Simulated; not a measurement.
# GdTl2S4I, a composed functional: a self-consistent calculation at fixed positions

Program: an electronic-structure code (development build), plane waves with its own PAW datasets. The cell is disordered. It was generated, and needn't be a real material.

## Input

Lengths are in Å, energies in eV and positions fractional. Keys for the starting density, mixing and convergence are left out.

```yaml
crystal:
  lattice:
    - [5.459091, -0.829702, 0.245327]
    - [-0.066958, 5.94682, 0.219901]
    - [0.009543, -0.477684, 6.427297]
  atoms:
    - { symbol: Gd, position: [0.998046, 0.364891, 0.986019] }
    - { symbol: Tl, position: [0.586927, 0.019658, 0.674178] }
    - { symbol: Tl, position: [0.900614, 0.862685, 0.262383] }
    - { symbol: S, position: [0.022983, 0.783309, 0.678316] }
    - { symbol: S, position: [0.372136, 0.177863, 0.287157] }
    - { symbol: S, position: [0.758685, 0.433178, 0.458844] }
    - { symbol: S, position: [0.548155, 0.641269, 0.944684] }
    - { symbol: I, position: [0.357588, 0.648152, 0.362995] }
kpoints:
  mp_grid: { grid: [4, 3, 3], shift: [0.5, 0.5, 0.0] }
magnetization:
  spin_polarized: false
scf:
  occupations: { method: methfessel_paxton, width: 0.0301 }
  lower_state_search: "off"
hamiltonian:
  pseudopotentials: { kind: paw }
  xc: { exchange: { rpw86: 0.14, slater: 0.86 }, correlation: pbe }
basis:
  ecutwfc: 420
```

## Result

- Free energy: -42108.6719 eV per cell, -5263.5840 eV per atom (its zero depends on the PAW datasets)
- Energy extrapolated to zero smearing: -42108.6679 eV per cell
- Valence electrons: 85
- k-points at the start of the run: 18
- Spin: not polarised

Electrons near each atom are the smooth valence density's integral over a sphere (radii in Å: Gd 1.40, Tl 1.40, S 1.32, I 1.40). The spheres may overlap, only waves up to 11 Å⁻¹ are summed, and the values aren't ionic charges.

| Atom | Electrons |
|---|---|
| Gd 1 | 15.65 |
| Tl 2 | 11.22 |
| Tl 3 | 11.26 |
| S 4 | 5.03 |
| S 5 | 5.01 |
| S 6 | 5.04 |
| S 7 | 5.05 |
| I 8 | 14.96 |

Long-wave Fourier components of the smooth valence density, as its integral over the cell times exp(-iG·r), in electrons:

| h k l | d, Å | Re | Im |
|---|---|---|---|
| 0 0 1 | 6.432 | -3.62 | -11.0 |
| 0 1 0 | 5.873 | -5.30 | 9.33 |
| 1 0 0 | 5.449 | 2.49 | 2.70 |
| 0 1 -1 | 4.400 | -16.4 | -19.3 |
| 1 -1 0 | 4.351 | -8.44 | 14.7 |
| 0 1 1 | 4.277 | -0.02 | -6.64 |
| 1 0 1 | 4.268 | 8.31 | -0.26 |
| 1 0 -1 | 4.056 | 23.9 | 4.70 |
| 1 -1 1 | 3.713 | 1.86 | -5.73 |
| 1 1 0 | 3.713 | -1.68 | 1.68 |
| 1 -1 -1 | 3.504 | -1.14 | 19.0 |
| 1 1 1 | 3.240 | -9.11 | -22.8 |
| 0 0 2 | 3.216 | -1.76 | 9.76 |
| 1 1 -1 | 3.192 | -13.5 | -1.36 |

This state isn't known to be the ground state.
